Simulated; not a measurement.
# Ga2S2Lu2, r2SCAN with spin-orbit coupling: a self-consistent calculation at fixed positions

Program: an electronic-structure code (development build), plane waves with its own PAW datasets. The cell is a known structure type with other elements put in, then strained and with its atoms displaced. It was generated, and needn't be a real material.

## Input

Lengths are in Å, energies in eV and positions fractional. Keys for the starting density, mixing and convergence are left out.

```yaml
crystal:
  lattice:
    - [3.629544, 0.018204, -0.016931]
    - [0.018204, 3.671583, 0.059169]
    - [-0.03848, 0.134475, 8.293442]
  atoms:
    - { symbol: Ga, position: [0.977962, 0.962154, 0.983864] }
    - { symbol: Ga, position: [0.493539, 0.532583, 0.998795] }
    - { symbol: S, position: [0.030293, 0.506772, 0.613218] }
    - { symbol: S, position: [0.435624, 0.023809, 0.34694] }
    - { symbol: Lu, position: [0.970404, 0.471879, 0.279791] }
    - { symbol: Lu, position: [0.505133, 0.04067, 0.722224] }
kpoints:
  mp_grid: { grid: [5, 5, 2], shift: [0.0, 0.5, 0.0] }
magnetization:
  noncollinear: true
  spin_orbit: true
scf:
  occupations: { method: fermi_dirac }
hamiltonian:
  pseudopotentials: { kind: paw_fr }
  xc: r2scan
basis:
  ecutwfc: 500
```

## Result

- Free energy: -38831.3668 eV per cell, -6471.8945 eV per atom (its zero depends on the PAW datasets)
- Energy extrapolated to zero smearing: -38831.3194 eV per cell
- Valence electrons: 88
- k-points at the start of the run: 26
- Spin: spinor wavefunctions, with every site's spin moment under 0.01 μB

Electrons near each atom are the smooth valence density's integral over a sphere (radii in Å: Ga 1.40, S 1.32, Lu 1.40). The spheres may overlap, only waves up to 11 Å⁻¹ are summed, and the values aren't ionic charges.

| Atom | Electrons |
|---|---|
| Ga 1 | 12.33 |
| Ga 2 | 12.30 |
| S 3 | 5.50 |
| S 4 | 5.56 |
| Lu 5 | 23.07 |
| Lu 6 | 22.96 |

Long-wave Fourier components of the smooth valence density, as its integral over the cell times exp(-iG·r), in electrons:

| h k l | d, Å | Re | Im |
|---|---|---|---|
| 0 0 1 | 8.290 | 8.86 | 0.50 |
| 0 0 2 | 4.145 | -17.3 | 2.59 |
| 0 1 0 | 3.670 | -0.46 | -4.12 |
| 1 0 0 | 3.629 | -0.15 | 3.04 |
| 0 1 1 | 3.397 | 1.46 | 37.4 |
| 1 0 -1 | 3.336 | -2.97 | 31.6 |
| 0 1 -1 | 3.316 | 0.12 | -25.3 |
| 1 0 1 | 3.313 | 0.94 | -28.7 |
| 0 1 2 | 2.793 | -1.63 | 5.38 |
| 0 0 3 | 2.763 | 37.2 | 3.86 |
| 1 0 -2 | 2.744 | 1.93 | -11.0 |
| 1 0 2 | 2.718 | 0.44 | 6.62 |
| 0 1 -2 | 2.705 | -0.85 | 15.6 |
| 1 1 0 | 2.594 | -17.7 | 0.55 |

This state isn't known to be the ground state.
